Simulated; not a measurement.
# S4GeHgCu2, LDA: a self-consistent calculation at fixed positions

Program: an electronic-structure code (development build), plane waves with its own PAW datasets. The cell is strained, with displaced atoms. It was generated, and needn't be a real material.

## Input

Lengths are in Å, energies in eV and positions fractional. Keys for the starting density, mixing and convergence are left out.

```yaml
crystal:
  lattice:
    - [-0.135646, 5.496502, 0.004611]
    - [5.627364, -0.135646, 0.025805]
    - [2.72107, 2.675999, -5.20234]
  atoms:
    - { symbol: S, position: [0.41482, 0.387723, 0.763682] }
    - { symbol: S, position: [0.609848, 0.151445, 0.243813] }
    - { symbol: S, position: [0.848666, 0.879916, 0.73757] }
    - { symbol: S, position: [0.143952, 0.599641, 0.292738] }
    - { symbol: Ge, position: [0.499399, 0.449832, 0.041418] }
    - { symbol: Hg, position: [0.015078, 0.97992, 0.024402] }
    - { symbol: Cu, position: [0.761832, 0.277443, 0.490879] }
    - { symbol: Cu, position: [0.263751, 0.789081, 0.46722] }
kpoints:
  mp_grid: { grid: [4, 4, 4], shift: [0.0, 0.0, 0.0] }
magnetization:
  spin_polarized: false
scf:
  occupations: { method: fermi_dirac }
  lower_state_search: "off"
hamiltonian:
  pseudopotentials: { kind: paw }
  xc: lda
basis:
  ecutwfc: 420
```

## Result

- Free energy: -34328.8448 eV per cell, -4291.1056 eV per atom (its zero depends on the PAW datasets)
- Energy extrapolated to zero smearing: -34328.8382 eV per cell
- Valence electrons: 96
- k-points at the start of the run: 36
- Spin: not polarised

Electrons near each atom are the smooth valence density's integral over a sphere (radii in Å: S 1.32, Ge 1.40, Hg 1.40, Cu 1.40). The spheres may overlap, only waves up to 11 Å⁻¹ are summed, and the values aren't ionic charges.

| Atom | Electrons |
|---|---|
| S 1 | 5.41 |
| S 2 | 5.73 |
| S 3 | 5.27 |
| S 4 | 5.54 |
| Ge 5 | 13.51 |
| Hg 6 | 18.63 |
| Cu 7 | 18.73 |
| Cu 8 | 18.79 |

Long-wave Fourier components of the smooth valence density, as its integral over the cell times exp(-iG·r), in electrons:

| h k l | d, Å | Re | Im |
|---|---|---|---|
| 0 0 1 | 5.217 | -6.79 | -9.92 |
| 0 1 0 | 4.969 | 5.22 | -2.67 |
| 0 1 1 | 4.930 | 5.25 | -1.73 |
| 1 0 0 | 4.864 | 2.51 | -0.90 |
| 1 0 1 | 4.856 | -1.04 | -1.07 |
| 1 -1 0 | 4.028 | -6.82 | -10.7 |
| 1 1 1 | 3.836 | -5.92 | 3.64 |
| 1 -1 1 | 3.196 | 49.8 | 8.29 |
| 1 -1 -1 | 3.180 | 53.5 | -12.8 |
| 1 1 0 | 3.102 | 51.0 | 5.81 |
| 1 1 2 | 3.079 | 49.2 | -16.2 |
| 0 1 -1 | 2.970 | 1.96 | -1.89 |
| 0 1 2 | 2.946 | -0.40 | -1.54 |
| 1 0 -1 | 2.941 | 5.62 | -1.70 |

This state isn't known to be the ground state.
